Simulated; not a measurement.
# Sb4Ag4Mg4, a composed functional: a self-consistent calculation at fixed positions

Program: an electronic-structure code (development build), plane waves with its own PAW datasets. The cell is a slab in vacuum. It was generated, and needn't be a real material.

## Input

Lengths are in Å, energies in eV and positions fractional. Keys for the starting density, mixing and convergence are left out.

```yaml
crystal:
  lattice:
    - [4.318496, 0.0, 0.0]
    - [-0.145948, -6.930862, 0.0]
    - [0.0, 0.0, 23.58432355]
  atoms:
    - { symbol: Sb, position: [0.284418, 0.734012, 0.36682593] }
    - { symbol: Sb, position: [0.222737, 0.753416, 0.5477556] }
    - { symbol: Sb, position: [0.756521, 0.278165, 0.46125528] }
    - { symbol: Sb, position: [0.765817, 0.286603, 0.63959111] }
    - { symbol: Ag, position: [0.738474, 0.016185, 0.3604089] }
    - { symbol: Ag, position: [0.755147, 0.003451, 0.54616952] }
    - { symbol: Ag, position: [0.26301, 0.036605, 0.45279184] }
    - { symbol: Ag, position: [0.250517, 0.02838, 0.6352191] }
    - { symbol: Mg, position: [0.193597, 0.310232, 0.36243952] }
    - { symbol: Mg, position: [0.229776, 0.352275, 0.54052426] }
    - { symbol: Mg, position: [0.710144, 0.680057, 0.45804333] }
    - { symbol: Mg, position: [0.735641, 0.699652, 0.63193443] }
kpoints:
  mp_grid: { grid: [4, 3, 1], shift: [0.0, 0.0, 0.0] }
magnetization:
  spin_polarized: false
scf:
  occupations: { method: gaussian, width: 0.1118 }
  lower_state_search: "off"
hamiltonian:
  pseudopotentials: { kind: paw }
  xc: { exchange: { b88: 0.56, slater: 0.44 }, correlation: lyp }
efield:
  axis: 3
  dipole_correction: true
  amplitude: 0.022
basis:
  ecutwfc: 420
```

## Result

- Free energy: -63310.7807 eV per cell, -5275.8984 eV per atom (its zero depends on the PAW datasets)
- Energy extrapolated to zero smearing: -63310.7653 eV per cell
- Valence electrons: 176
- k-points at the start of the run: 7
- Spin: not polarised

Electrons near each atom are the smooth valence density's integral over a sphere (radii in Å: Sb 1.40, Ag 1.40, Mg 1.40). The spheres may overlap, only waves up to 11 Å⁻¹ are summed, and the values aren't ionic charges.

| Atom | Electrons |
|---|---|
| Sb 1 | 13.11 |
| Sb 2 | 13.31 |
| Sb 3 | 13.32 |
| Sb 4 | 13.10 |
| Ag 5 | 18.02 |
| Ag 6 | 18.19 |
| Ag 7 | 18.17 |
| Ag 8 | 18.06 |
| Mg 9 | 8.79 |
| Mg 10 | 8.91 |
| Mg 11 | 8.87 |
| Mg 12 | 8.81 |

Long-wave Fourier components of the smooth valence density, as the integral over the cell of the density times exp(-iG·r), in electrons:

| h k l | d, Å | Re | Im |
|---|---|---|---|
| 0 0 1 | 23.584 | -141 | 0.41 |
| 0 0 2 | 11.792 | 59.8 | -1.10 |
| 0 0 3 | 7.861 | 13.9 | 1.86 |
| 0 1 0 | 6.931 | 47.0 | -7.62 |
| 0 1 1 | 6.650 | -33.2 | 4.45 |
| 0 1 -1 | 6.650 | -41.1 | 6.51 |
| 0 1 2 | 5.975 | 12.0 | -0.52 |
| 0 1 -2 | 5.975 | 16.6 | -1.69 |
| 0 0 4 | 5.896 | -39.8 | -2.04 |
| 0 1 3 | 5.199 | 1.09 | -0.07 |
| 0 1 -3 | 5.199 | 12.0 | -2.58 |
| 0 0 5 | 4.717 | 17.0 | 1.11 |
| 0 1 4 | 4.491 | 0.29 | -3.38 |
| 0 1 -4 | 4.491 | -27.9 | 2.38 |

This state isn't known to be the ground state.
